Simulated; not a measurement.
# As4Mn4Rb4, PBE: a self-consistent calculation at fixed positions

Program: an electronic-structure code (development build), plane waves with its own PAW datasets. The cell is strained, with displaced atoms. It was generated, and needn't be a real material.

## Input

Lengths are in Å, energies in eV and positions fractional. Keys for the starting density, mixing and convergence are left out.

```yaml
crystal:
  lattice:
    - [8.943503, 0.04573, -0.036265]
    - [0.022865, 4.3117, 0.071465]
    - [4.438519, 0.153841, 8.063335]
  atoms:
    - { symbol: As, position: [0.398968, 0.494412, 0.184677] }
    - { symbol: As, position: [0.902145, 0.502167, 0.189265] }
    - { symbol: As, position: [0.334283, 0.004226, 0.816943] }
    - { symbol: As, position: [0.848963, 0.99949, 0.810645] }
    - { symbol: Mn, position: [0.995949, 0.003551, 0.988824] }
    - { symbol: Mn, position: [0.491003, 0.009617, 0.000241] }
    - { symbol: Mn, position: [0.26007, 0.499907, 0.001688] }
    - { symbol: Mn, position: [0.753398, 0.516905, 0.997118] }
    - { symbol: Rb, position: [0.182307, 0.477875, 0.647717] }
    - { symbol: Rb, position: [0.683227, 0.507566, 0.634413] }
    - { symbol: Rb, position: [0.079523, 0.991873, 0.346682] }
    - { symbol: Rb, position: [0.578668, 0.014394, 0.362626] }
kpoints:
  mp_grid: { grid: [3, 4, 3], shift: [0.0, 0.0, 0.5] }
magnetization:
  spin_polarized: false
scf:
  occupations: { method: gaussian, width: 0.044 }
  lower_state_search: "off"
hamiltonian:
  pseudopotentials: { kind: paw }
  xc: pbe
basis:
  ecutwfc: 420
```

## Result

- Free energy: -48086.4847 eV per cell, -4007.2071 eV per atom (its zero depends on the PAW datasets)
- Energy extrapolated to zero smearing: -48086.4712 eV per cell
- Valence electrons: 156
- k-points at the start of the run: 19
- Spin: not polarised

Electrons near each atom are the smooth valence density's integral over a sphere (radii in Å: As 1.40, Mn 1.40, Rb 1.40). The spheres may overlap, only waves up to 11 Å⁻¹ are summed, and the values aren't ionic charges.

| Atom | Electrons |
|---|---|
| As 1 | 14.06 |
| As 2 | 14.00 |
| As 3 | 14.06 |
| As 4 | 14.05 |
| Mn 5 | 14.17 |
| Mn 6 | 14.14 |
| Mn 7 | 14.19 |
| Mn 8 | 14.13 |
| Rb 9 | 7.50 |
| Rb 10 | 7.49 |
| Rb 11 | 7.50 |
| Rb 12 | 7.49 |

Long-wave Fourier components of the smooth valence density, as its integral over the cell times exp(-iG·r), in electrons:

| h k l | d, Å | Re | Im |
|---|---|---|---|
| 0 0 1 | 8.078 | 59.3 | 0.76 |
| 1 0 0 | 7.852 | 0.72 | -1.38 |
| 1 0 1 | 7.796 | 0.05 | -0.50 |
| 1 0 -1 | 4.631 | -0.08 | -3.35 |
| 1 0 2 | 4.596 | -3.79 | 3.02 |
| 2 0 1 | 4.471 | -0.03 | 6.83 |
| 0 1 0 | 4.310 | 0.08 | -1.04 |
| 0 0 2 | 4.039 | 9.33 | 1.83 |
| 2 0 0 | 3.926 | -3.40 | 30.2 |
| 2 0 2 | 3.898 | 2.52 | -20.3 |
| 0 1 1 | 3.855 | 0.61 | 27.2 |
| 1 1 1 | 3.813 | 1.37 | 0.69 |
| 1 -1 0 | 3.789 | 3.75 | -2.17 |
| 1 1 0 | 3.768 | -1.20 | 0.57 |

This state isn't known to be the ground state.
